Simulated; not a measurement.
# O6GeZrBa2, r2SCAN: a self-consistent calculation at fixed positions

Program: an electronic-structure code (development build), plane waves with its own PAW datasets. The cell is a known structure type with other elements put in, then strained and with its atoms displaced. It was generated, and needn't be a real material.

## Input

Lengths are in Å, energies in eV and positions fractional. Keys for the starting density, mixing and convergence are left out.

```yaml
crystal:
  lattice:
    - [-0.009383, 4.164273, 4.168766]
    - [4.168594, -0.004956, 4.164339]
    - [4.174515, 4.165768, -0.010878]
  atoms:
    - { symbol: O, position: [0.775306, 0.238833, 0.26727] }
    - { symbol: O, position: [0.233646, 0.749761, 0.28586] }
    - { symbol: O, position: [0.252814, 0.740202, 0.783721] }
    - { symbol: O, position: [0.76644, 0.243871, 0.741161] }
    - { symbol: O, position: [0.249577, 0.252867, 0.747466] }
    - { symbol: O, position: [0.771592, 0.744491, 0.257271] }
    - { symbol: Ge, position: [0.004848, 0.01091, 0.985913] }
    - { symbol: Zr, position: [0.503103, 0.517105, 0.465037] }
    - { symbol: Ba, position: [0.236752, 0.219821, 0.249973] }
    - { symbol: Ba, position: [0.73327, 0.720286, 0.780593] }
kpoints:
  mp_grid: { grid: [4, 4, 4], shift: [0.0, 0.0, 0.5] }
magnetization:
  spin_polarized: false
scf:
  occupations: { method: cold, width: 0.0149 }
  lower_state_search: "off"
hamiltonian:
  pseudopotentials: { kind: paw }
  xc: r2scan
basis:
  ecutwfc: 500
```

## Result

- Free energy: -23851.0306 eV per cell, -2385.1031 eV per atom (its zero depends on the PAW datasets)
- Energy extrapolated to zero smearing: -23851.0306 eV per cell
- Valence electrons: 82
- k-points at the start of the run: 32
- Spin: not polarised

Electrons near each atom are the smooth valence density's integral over a sphere (radii in Å: O 0.95, Ge 1.40, Zr 1.40, Ba 1.40). The spheres may overlap, only waves up to 11 Å⁻¹ are summed, and the values aren't ionic charges.

| Atom | Electrons |
|---|---|
| O 1 | 5.73 |
| O 2 | 5.77 |
| O 3 | 5.68 |
| O 4 | 5.68 |
| O 5 | 5.69 |
| O 6 | 5.70 |
| Ge 7 | 13.12 |
| Zr 8 | 10.53 |
| Ba 9 | 7.39 |
| Ba 10 | 7.37 |

Long-wave Fourier components of the smooth valence density, as its integral over the cell times exp(-iG·r), in electrons:

| h k l | d, Å | Re | Im |
|---|---|---|---|
| 0 0 1 | 4.824 | 2.98 | -0.84 |
| 1 0 0 | 4.822 | 5.49 | -0.32 |
| 0 1 0 | 4.815 | 2.95 | 0.10 |
| 1 1 1 | 4.808 | 1.96 | -1.01 |
| 0 1 1 | 4.176 | 18.4 | 0.37 |
| 1 1 0 | 4.172 | 18.7 | -4.55 |
| 1 0 1 | 4.168 | 17.9 | -0.33 |
| 1 0 -1 | 2.957 | 12.1 | -0.70 |
| 1 -1 0 | 2.951 | 12.7 | 1.15 |
| 0 1 -1 | 2.951 | 11.8 | -0.65 |
| 1 1 2 | 2.949 | 12.9 | 6.73 |
| 2 1 1 | 2.946 | 12.2 | 1.32 |
| 1 2 1 | 2.946 | 12.2 | 2.83 |
| 1 -1 -1 | 2.520 | 5.95 | 0.26 |

This state isn't known to be the ground state.
